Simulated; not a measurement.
# ErAl2Ga2, PBE: a self-consistent calculation at fixed positions

Program: an electronic-structure code (development build), plane waves with its own PAW datasets. The cell is a known structure type with other elements put in, then strained and with its atoms displaced. It was generated, and needn't be a real material.

## Input

Lengths are in Å, energies in eV and positions fractional. Keys for the starting density, mixing and convergence are left out.

```yaml
crystal:
  lattice:
    - [4.168379, 0.005891, 0.029386]
    - [-2.079088, 3.581941, -0.008773]
    - [0.047017, 0.010937, 6.618238]
  atoms:
    - { symbol: Er, position: [0.954336, 0.020114, 0.001789] }
    - { symbol: Al, position: [0.313287, 0.619743, 0.645677] }
    - { symbol: Al, position: [0.644879, 0.320999, 0.344154] }
    - { symbol: Ga, position: [0.316951, 0.687061, 0.259673] }
    - { symbol: Ga, position: [0.677112, 0.327808, 0.762601] }
kpoints:
  mp_grid: { grid: [5, 5, 3], shift: [0.0, 0.0, 0.0] }
magnetization:
  spin_polarized: false
scf:
  occupations: { method: fermi_dirac }
  lower_state_search: "off"
hamiltonian:
  pseudopotentials: { kind: paw }
  xc: pbe
basis:
  ecutwfc: 420
```

## Result

- Free energy: -20727.8938 eV per cell, -4145.5788 eV per atom (its zero depends on the PAW datasets)
- Energy extrapolated to zero smearing: -20727.6152 eV per cell
- Valence electrons: 54
- k-points at the start of the run: 38
- Spin: not polarised

Electrons near each atom are the smooth valence density's integral over a sphere (radii in Å: Er 1.40, Al 1.40, Ga 1.40). The spheres may overlap, only waves up to 11 Å⁻¹ are summed, and the values aren't ionic charges.

| Atom | Electrons |
|---|---|
| Er 1 | 20.08 |
| Al 2 | 2.17 |
| Al 3 | 2.19 |
| Ga 4 | 12.42 |
| Ga 5 | 12.35 |

Long-wave Fourier components of the smooth valence density, as its integral over the cell times exp(-iG·r), in electrons:

| h k l | d, Å | Re | Im |
|---|---|---|---|
| 0 0 1 | 6.618 | 17.5 | -0.32 |
| 1 0 0 | 3.608 | 6.06 | 4.31 |
| 1 -1 0 | 3.599 | 1.34 | 5.75 |
| 0 1 0 | 3.585 | 6.39 | -1.84 |
| 0 0 2 | 3.309 | -4.08 | 2.32 |
| 1 0 1 | 3.186 | -1.37 | 5.23 |
| 1 -1 1 | 3.176 | 27.5 | 5.87 |
| 0 1 1 | 3.156 | 31.2 | -4.14 |
| 1 0 -1 | 3.149 | 30.6 | 5.83 |
| 0 1 -1 | 3.148 | -0.96 | -1.95 |
| 1 -1 -1 | 3.148 | 0.39 | 4.09 |
| 1 0 2 | 2.456 | 18.5 | 2.44 |
| 1 -1 2 | 2.449 | 22.2 | 3.92 |
| 0 1 2 | 2.435 | 19.5 | -3.07 |

This state isn't known to be the ground state.
